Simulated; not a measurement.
# Pr2Ga2, PBE: a self-consistent calculation at fixed positions

Program: an electronic-structure code (development build), plane waves with its own PAW datasets. The cell is a known structure type with other elements put in, at an estimated volume. It was generated, and needn't be a real material.

## Input

Lengths are in Å, energies in eV and positions fractional. Keys for the starting density, mixing and convergence are left out.

```yaml
crystal:
  lattice:
    - [4.48552344, 0.0, 0.0]
    - [2.24276223, -5.64575184, 0.0]
    - [0.0, 0.0, -4.23690307]
  atoms:
    - { symbol: Pr, position: [0.141, 0.718, 0.75], spin: 2, spin_axis: [1.0, 0.0, 0.0] }
    - { symbol: Pr, position: [0.859, 0.282, 0.25], spin: 2, spin_axis: [1.0, 0.0, 0.0] }
    - { symbol: Ga, position: [0.426, 0.148, 0.75] }
    - { symbol: Ga, position: [0.574, 0.852, 0.25] }
kpoints:
  mp_grid: { grid: [4, 3, 4], shift: [0.5, 0.0, 0.5] }
magnetization:
  noncollinear: true
  spin_orbit: false
  spin_spiral: { q: [0.0, 0.0, 0.0] }
scf:
  occupations: { method: fermi_dirac }
hamiltonian:
  pseudopotentials: { kind: paw }
  xc: pbe
basis:
  ecutwfc: 420
```

## Result

- Free energy: -21437.3311 eV per cell, -5359.3328 eV per atom (its zero depends on the PAW datasets)
- Energy extrapolated to zero smearing: -21437.1152 eV per cell
- Valence electrons: 52
- k-points at the start of the run: 12
- Spin: spinor wavefunctions

Electrons near each atom are the smooth valence density's integral over a sphere (radii in Å: Pr 1.40, Ga 1.40). The spheres may overlap, only waves up to 11 Å⁻¹ are summed, and the values aren't ionic charges. The spin moments are the program's own, under a smooth weight round each atom that overlaps its neighbours', so an atom can show some of a neighbour's spin and they needn't add up to the total. Each is in the spiral's frame at its atom.

| Atom | Electrons | Spin moment (x, y, z), μB |
|---|---|---|
| Pr 1 | 10.44 | 2.02, 0.00, 0.00 |
| Pr 2 | 10.44 | 2.02, 0.00, 0.00 |
| Ga 3 | 12.08 | -0.01, 0.00, 0.00 |
| Ga 4 | 12.08 | -0.01, 0.00, 0.00 |

Long-wave Fourier components of the smooth valence density, as its integral over the cell times exp(-iG·r), in electrons:

| h k l | d, Å | Re | Im |
|---|---|---|---|
| 0 1 0 | 5.646 | 9.96 | 0.00 |
| 1 0 0 | 4.169 | -8.71 | 0.00 |
| 1 1 0 | 4.169 | -8.71 | 0.00 |
| 0 1 1 | 3.389 | 2.82 | 0.00 |
| 0 1 -1 | 3.389 | -2.82 | 0.00 |
| 1 0 1 | 2.971 | 16.7 | 0.00 |
| 1 0 -1 | 2.971 | -16.7 | 0.00 |
| 1 1 1 | 2.971 | -16.7 | 0.00 |
| 1 1 -1 | 2.971 | 16.7 | 0.00 |
| 1 2 0 | 2.883 | -12.4 | 0.00 |
| 1 -1 0 | 2.883 | -12.4 | 0.00 |
| 0 2 0 | 2.823 | -14.6 | 0.00 |
| 1 2 1 | 2.384 | -18.9 | 0.00 |
| 1 2 -1 | 2.384 | 18.9 | 0.00 |

This state isn't known to be the ground state. An open f shell has many self-consistent states, and a run often ends in a higher one.
